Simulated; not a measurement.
# W4Zr2, RPBE: a self-consistent calculation at fixed positions

Program: an electronic-structure code (development build), plane waves with its own PAW datasets. The cell is strained, with displaced atoms. It was generated, and needn't be a real material.

## Input

Lengths are in Å, energies in eV and positions fractional. Keys for the starting density, mixing and convergence are left out.

```yaml
crystal:
  lattice:
    - [0.088308, 3.811578, 3.832273]
    - [3.874494, 0.04177, 3.87881]
    - [3.853902, 3.837524, 0.062362]
  atoms:
    - { symbol: W, position: [0.677247, 0.592601, 0.593502] }
    - { symbol: W, position: [0.163709, 0.632051, 0.586116] }
    - { symbol: W, position: [0.664843, 0.563209, 0.15984] }
    - { symbol: W, position: [0.605561, 0.150233, 0.660063] }
    - { symbol: Zr, position: [0.961256, 0.026262, 0.994075] }
    - { symbol: Zr, position: [0.256915, 0.276603, 0.182723] }
kpoints:
  mp_grid: { grid: [4, 4, 4], shift: [0.0, 0.5, 0.5] }
magnetization:
  spin_polarized: false
scf:
  occupations: { method: fermi_dirac }
  lower_state_search: "off"
hamiltonian:
  pseudopotentials: { kind: paw }
  xc: rpbe
basis:
  ecutwfc: 420
```

## Result

- Free energy: -49969.1411 eV per cell, -8328.1902 eV per atom (its zero depends on the PAW datasets)
- Energy extrapolated to zero smearing: -49969.0649 eV per cell
- Valence electrons: 80
- k-points at the start of the run: 32
- Spin: not polarised

Electrons near each atom are the smooth valence density's integral over a sphere (radii in Å: W 1.40, Zr 1.40). The spheres may overlap, only waves up to 11 Å⁻¹ are summed, and the values aren't ionic charges.

| Atom | Electrons |
|---|---|
| W 1 | 12.78 |
| W 2 | 12.74 |
| W 3 | 12.88 |
| W 4 | 12.89 |
| Zr 5 | 10.07 |
| Zr 6 | 10.18 |

Long-wave Fourier components of the smooth valence density, as its integral over the cell times exp(-iG·r), in electrons:

| h k l | d, Å | Re | Im |
|---|---|---|---|
| 1 1 1 | 4.480 | -11.0 | -1.71 |
| 0 1 0 | 4.415 | -12.0 | -0.92 |
| 0 0 1 | 4.384 | -5.39 | 3.56 |
| 1 0 0 | 4.344 | -4.68 | 9.06 |
| 1 1 0 | 3.823 | 3.27 | 1.95 |
| 0 1 1 | 3.818 | 7.61 | -2.72 |
| 1 0 1 | 3.803 | 2.33 | -1.60 |
| 1 2 1 | 2.741 | 11.1 | 2.29 |
| 1 1 2 | 2.719 | 9.04 | 2.43 |
| 2 1 1 | 2.701 | 10.0 | 3.15 |
| 0 1 -1 | 2.691 | 10.2 | -9.70 |
| 1 -1 0 | 2.671 | 7.95 | -4.88 |
| 1 0 -1 | 2.664 | 9.00 | 0.80 |
| 1 2 2 | 2.332 | 11.4 | -10.7 |

This state isn't known to be the ground state.
